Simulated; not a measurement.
# P4W2, a composed functional: a self-consistent calculation at fixed positions

Program: an electronic-structure code (development build), plane waves with its own PAW datasets. The cell is a slab in vacuum. It was generated, and needn't be a real material.

## Input

Lengths are in Å, energies in eV and positions fractional. Keys for the starting density, mixing and convergence are left out.

```yaml
crystal:
  lattice:
    - [5.03038, 0.0, 0.0]
    - [0.049773, 3.228783, 0.0]
    - [0.0, 0.0, 21.42250893]
  atoms:
    - { symbol: P, position: [0.87175, 0.858904, 0.59218703] }
    - { symbol: P, position: [0.376101, 0.849739, 0.51885442] }
    - { symbol: P, position: [0.199109, 0.356296, 0.39677892] }
    - { symbol: P, position: [0.694741, 0.853509, 0.44810296] }
    - { symbol: W, position: [0.001458, 0.359645, 0.50621157] }
    - { symbol: W, position: [0.49418, 0.37167, 0.60322108] }
kpoints:
  mp_grid: { grid: [4, 6, 1], shift: [0.0, 0.0, 0.0] }
magnetization:
  spin_polarized: false
scf:
  occupations: { method: fermi_dirac }
  lower_state_search: "off"
hamiltonian:
  pseudopotentials: { kind: paw }
  xc: { exchange: rpw86, correlation: pbe }
efield:
  axis: 3
  dipole_correction: true
basis:
  ecutwfc: 420
```

## Result

- Free energy: -23988.1339 eV per cell, -3998.0223 eV per atom (its zero depends on the PAW datasets)
- Energy extrapolated to zero smearing: -23988.0781 eV per cell
- Valence electrons: 48
- k-points at the start of the run: 14
- Spin: not polarised

Electrons near each atom are the smooth valence density's integral over a sphere (radii in Å: P 1.39, W 1.40). The spheres may overlap, only waves up to 11 Å⁻¹ are summed, and the values aren't ionic charges.

| Atom | Electrons |
|---|---|
| P 1 | 4.75 |
| P 2 | 5.08 |
| P 3 | 4.02 |
| P 4 | 4.59 |
| W 5 | 12.54 |
| W 6 | 12.31 |

Long-wave Fourier components of the smooth valence density, as its integral over the cell times exp(-iG·r), in electrons:

| h k l | d, Å | Re | Im |
|---|---|---|---|
| 0 0 1 | 21.422 | -42.3 | 7.58 |
| 0 0 2 | 10.711 | 27.9 | -11.8 |
| 0 0 3 | 7.141 | -11.7 | 11.1 |
| 0 0 4 | 5.356 | 0.22 | -6.62 |
| 1 0 0 | 5.030 | -0.12 | -0.37 |
| 1 0 1 | 4.897 | -3.24 | -5.04 |
| 1 0 -1 | 4.897 | 0.25 | 5.44 |
| 1 0 2 | 4.553 | 7.82 | 8.00 |
| 1 0 -2 | 4.553 | 3.20 | -7.71 |
| 0 0 5 | 4.285 | 3.67 | 0.78 |
| 1 0 3 | 4.112 | -11.2 | -6.95 |
| 1 0 -3 | 4.112 | -8.62 | 6.41 |
| 1 0 4 | 3.666 | 12.0 | 2.49 |
| 1 0 -4 | 3.666 | 13.4 | -2.61 |

This state isn't known to be the ground state.
